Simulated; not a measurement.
# Si2LuY2, PBE: a self-consistent calculation at fixed positions

Program: an electronic-structure code (development build), plane waves with its own PAW datasets. The cell is a known structure type with other elements put in, then strained and with its atoms displaced. It was generated, and needn't be a real material.

## Input

Lengths are in Å, energies in eV and positions fractional. Keys for the starting density, mixing and convergence are left out.

```yaml
crystal:
  lattice:
    - [0.001504, 4.56398, 0.003623]
    - [4.557059, 0.001504, 0.006312]
    - [2.271933, 2.278524, -5.26946]
  atoms:
    - { symbol: Si, position: [0.357931, 0.379668, 0.256997] }
    - { symbol: Si, position: [0.63426, 0.632617, 0.731266] }
    - { symbol: Lu, position: [0.002952, 0.004145, 0.002171] }
    - { symbol: "Y", position: [0.761967, 0.247384, 0.492784] }
    - { symbol: "Y", position: [0.250715, 0.776498, 0.480916] }
kpoints:
  mp_grid: { grid: [4, 4, 4], shift: [0.5, 0.5, 0.5] }
magnetization:
  spin_polarized: false
scf:
  occupations: { method: fermi_dirac }
  lower_state_search: "off"
hamiltonian:
  pseudopotentials: { kind: paw }
  xc: pbe
basis:
  ecutwfc: 420
```

## Result

- Free energy: -23700.5658 eV per cell, -4740.1132 eV per atom (its zero depends on the PAW datasets)
- Energy extrapolated to zero smearing: -23700.5059 eV per cell
- Valence electrons: 55
- k-points at the start of the run: 32
- Spin: not polarised

Electrons near each atom are the smooth valence density's integral over a sphere (radii in Å: Si 1.40, Lu 1.40, Y 1.40). The spheres may overlap, only waves up to 11 Å⁻¹ are summed, and the values aren't ionic charges.

| Atom | Electrons |
|---|---|
| Si 1 | 3.60 |
| Si 2 | 3.52 |
| Lu 3 | 22.69 |
| Y 4 | 9.35 |
| Y 5 | 9.35 |

Long-wave Fourier components of the smooth valence density, as its integral over the cell times exp(-iG·r), in electrons:

| h k l | d, Å | Re | Im |
|---|---|---|---|
| 0 0 1 | 5.274 | 4.26 | -1.71 |
| 1 0 0 | 4.191 | 17.8 | -0.47 |
| 0 1 0 | 4.188 | 18.3 | -0.51 |
| 1 0 1 | 4.186 | 15.9 | -0.89 |
| 0 1 1 | 4.179 | 16.4 | -0.80 |
| 1 1 1 | 3.226 | 9.08 | -0.60 |
| 1 -1 0 | 3.224 | 9.18 | -0.10 |
| 0 1 -1 | 2.788 | 16.6 | -0.11 |
| 1 0 -1 | 2.788 | 17.9 | -0.08 |
| 1 0 2 | 2.783 | 18.8 | -0.46 |
| 0 1 2 | 2.780 | 17.9 | -0.79 |
| 1 1 0 | 2.756 | 25.4 | -1.80 |
| 1 -1 1 | 2.752 | 25.5 | 0.97 |
| 1 -1 -1 | 2.750 | 25.3 | -0.10 |

This state isn't known to be the ground state.
